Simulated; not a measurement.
# PbK2S2O8F, PBE: a self-consistent calculation at fixed positions

Program: an electronic-structure code (development build), plane waves with its own PAW datasets. The cell is a crystal's, with a point defect. It was generated, and needn't be a real material.

## Input

Lengths are in Å, energies in eV and positions fractional. Keys for the starting density, mixing and convergence are left out.

```yaml
crystal:
  lattice:
    - [1.918658, -5.097016, -0.05095]
    - [-0.078031, 2.856858, -4.489932]
    - [5.559335, 5.161198, 0.219381]
  atoms:
    - { symbol: Pb, position: [0.026134, 0.994208, 0.01686] }
    - { symbol: K, position: [0.171666, 0.765022, 0.606087] }
    - { symbol: K, position: [0.815559, 0.231719, 0.344016] }
    - { symbol: S, position: [0.435491, 0.644616, 0.220993] }
    - { symbol: S, position: [0.606153, 0.42147, 0.79588] }
    - { symbol: O, position: [0.320872, 0.676136, 0.993345] }
    - { symbol: O, position: [0.691435, 0.379817, 0.003014] }
    - { symbol: O, position: [0.282761, 0.222177, 0.314472] }
    - { symbol: O, position: [0.765472, 0.692002, 0.317949] }
    - { symbol: O, position: [0.252627, 0.706546, 0.3236] }
    - { symbol: O, position: [0.685735, 0.719425, 0.67384] }
    - { symbol: O, position: [0.711029, 0.273928, 0.683447] }
    - { symbol: O, position: [0.235254, 0.293026, 0.670126] }
    - { symbol: F, position: [0.496736, 0.514967, 0.967854] }
kpoints:
  mp_grid: { grid: [4, 4, 3], shift: [0.5, 0.5, 0.5] }
magnetization:
  spin_polarized: false
scf:
  occupations: { method: fermi_dirac }
  lower_state_search: "off"
hamiltonian:
  pseudopotentials: { kind: paw }
  xc: pbe
total_charge: -2
basis:
  ecutwfc: 420
```

## Result

- Free energy: -22099.9332 eV per cell, -1578.5667 eV per atom (its zero depends on the PAW datasets)
- Energy extrapolated to zero smearing: -22099.8774 eV per cell
- Valence electrons: 101
- k-points at the start of the run: 24
- Spin: not polarised

Electrons near each atom are the smooth valence density's integral over a sphere (radii in Å: Pb 1.40, K 1.40, S 1.32, O 0.95, F 0.96). The spheres may overlap, only waves up to 11 Å⁻¹ are summed, and the values aren't ionic charges.

| Atom | Electrons |
|---|---|
| Pb 1 | 11.95 |
| K 2 | 8.03 |
| K 3 | 8.05 |
| S 4 | 7.56 |
| S 5 | 8.89 |
| O 6 | 5.85 |
| O 7 | 6.19 |
| O 8 | 5.58 |
| O 9 | 5.84 |
| O 10 | 5.76 |
| O 11 | 5.95 |
| O 12 | 5.68 |
| O 13 | 5.68 |
| F 14 | 7.05 |

Long-wave Fourier components of the smooth valence density, as its integral over the cell times exp(-iG·r), in electrons:

| h k l | d, Å | Re | Im |
|---|---|---|---|
| 0 0 1 | 6.915 | 6.68 | -1.90 |
| 1 0 0 | 4.554 | -4.54 | -1.21 |
| 1 -1 -1 | 4.546 | 6.33 | -2.83 |
| 0 1 0 | 4.539 | -12.0 | 2.93 |
| 1 0 -1 | 4.363 | -0.17 | 4.38 |
| 1 -1 0 | 4.254 | 11.5 | -3.79 |
| 0 1 1 | 4.143 | 1.72 | -3.50 |
| 0 1 -1 | 3.522 | -5.36 | 4.27 |
| 1 -1 -2 | 3.464 | 4.05 | -1.67 |
| 0 0 2 | 3.457 | -0.98 | 0.32 |
| 1 0 1 | 3.415 | -7.62 | -3.11 |
| 1 0 -2 | 3.184 | 8.15 | -1.69 |
| 1 -1 1 | 3.101 | 15.7 | 1.49 |
| 0 1 2 | 3.018 | 6.47 | 0.76 |

This state isn't known to be the ground state.
